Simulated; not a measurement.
# BaCaCo4O8, PBE +U: a self-consistent calculation at fixed positions

Program: an electronic-structure code (development build), plane waves with its own PAW datasets. The cell is a known structure type with other elements put in, at an estimated volume. It was generated, and needn't be a real material.

## Input

Lengths are in Å, energies in eV and positions fractional. Keys for the starting density, mixing and convergence are left out.

```yaml
crystal:
  lattice:
    - [5.42190606, 0.0, 0.0]
    - [-2.71095303, 4.69550921, 0.0]
    - [0.0, 0.0, 7.72423524]
  atoms:
    - { symbol: Ba, position: [0.0, 0.0, 0.0] }
    - { symbol: Ca, position: [0.0, 0.0, 0.5] }
    - { symbol: Co, position: [0.3333, 0.6667, 0.2364] }
    - { symbol: Co, position: [0.3333, 0.6667, 0.7636] }
    - { symbol: Co, position: [0.6667, 0.3333, 0.7636] }
    - { symbol: Co, position: [0.6667, 0.3333, 0.2364] }
    - { symbol: O, position: [0.3333, 0.6667, 0.0] }
    - { symbol: O, position: [0.6667, 0.3333, 0.0] }
    - { symbol: O, position: [0.3297, 0.0, 0.3092] }
    - { symbol: O, position: [0.0, 0.3297, 0.3092] }
    - { symbol: O, position: [0.6703, 0.6703, 0.3092] }
    - { symbol: O, position: [0.0, 0.6703, 0.6908] }
    - { symbol: O, position: [0.6703, 0.0, 0.6908] }
    - { symbol: O, position: [0.3297, 0.3297, 0.6908] }
kpoints:
  mp_grid: { grid: [4, 4, 3], shift: [0.0, 0.0, 0.5] }
magnetization:
  spin_polarized: true
scf:
  occupations: { method: gaussian, width: 0.0388 }
hamiltonian:
  pseudopotentials: { kind: paw }
  xc: pbe
  hubbard:
    projectors: all-electron-ortho-atomic
    sites: [{ species: Co, l: d, u_eff: 3.06 }]
basis:
  ecutwfc: 420
```

## Result

- Free energy: -32805.3240 eV per cell, -2343.2374 eV per atom (its zero depends on the PAW datasets)
- Energy extrapolated to zero smearing: -32805.3240 eV per cell
- Valence electrons: 136
- k-points at the start of the run: 26 (the crystal's symmetry wasn't imposed)
- Spin: collinear
- Total spin moment of the cell: about 0.0 μB

Electrons near each atom are the smooth valence density's integral over a sphere (radii in Å: Ba 1.40, Ca 1.40, Co 1.39, O 0.95). The spheres may overlap, only waves up to 11 Å⁻¹ are summed, and the values aren't ionic charges. The spin moments are the program's own, from other spheres that don't overlap.

| Atom | Electrons | Spin moment, μB |
|---|---|---|
| Ba 1 | 7.31 | 0.00 |
| Ca 2 | 8.66 | 0.00 |
| Co 3 | 17.21 | -2.57 |
| Co 4 | 17.21 | 2.57 |
| Co 5 | 17.21 | -2.57 |
| Co 6 | 17.21 | 2.57 |
| O 7 | 5.67 | 0.00 |
| O 8 | 5.67 | 0.00 |
| O 9 | 5.65 | 0.00 |
| O 10 | 5.65 | 0.01 |
| O 11 | 5.65 | 0.00 |
| O 12 | 5.65 | -0.01 |
| O 13 | 5.65 | 0.00 |
| O 14 | 5.65 | 0.00 |

Long-wave Fourier components of the smooth valence density, as its integral over the cell times exp(-iG·r), in electrons:

| h k l | d, Å | Re | Im |
|---|---|---|---|
| 0 0 1 | 7.724 | 3.66 | 0.00 |
| 0 1 0 | 4.696 | -20.4 | 0.00 |
| 1 0 0 | 4.696 | -20.5 | 0.00 |
| 1 -1 0 | 4.696 | -20.5 | 0.00 |
| 0 1 1 | 4.012 | -9.43 | -0.03 |
| 0 1 -1 | 4.012 | -9.44 | 0.00 |
| 1 0 1 | 4.012 | -9.43 | -0.02 |
| 1 0 -1 | 4.012 | -9.43 | -0.02 |
| 1 -1 1 | 4.012 | -9.44 | 0.00 |
| 1 -1 -1 | 4.012 | -9.44 | -0.03 |
| 0 0 2 | 3.862 | -54.6 | 0.00 |
| 0 1 2 | 2.983 | 28.5 | 0.00 |
| 0 1 -2 | 2.983 | 28.4 | -0.01 |
| 1 0 2 | 2.983 | 28.4 | -0.01 |

This state isn't known to be the ground state.
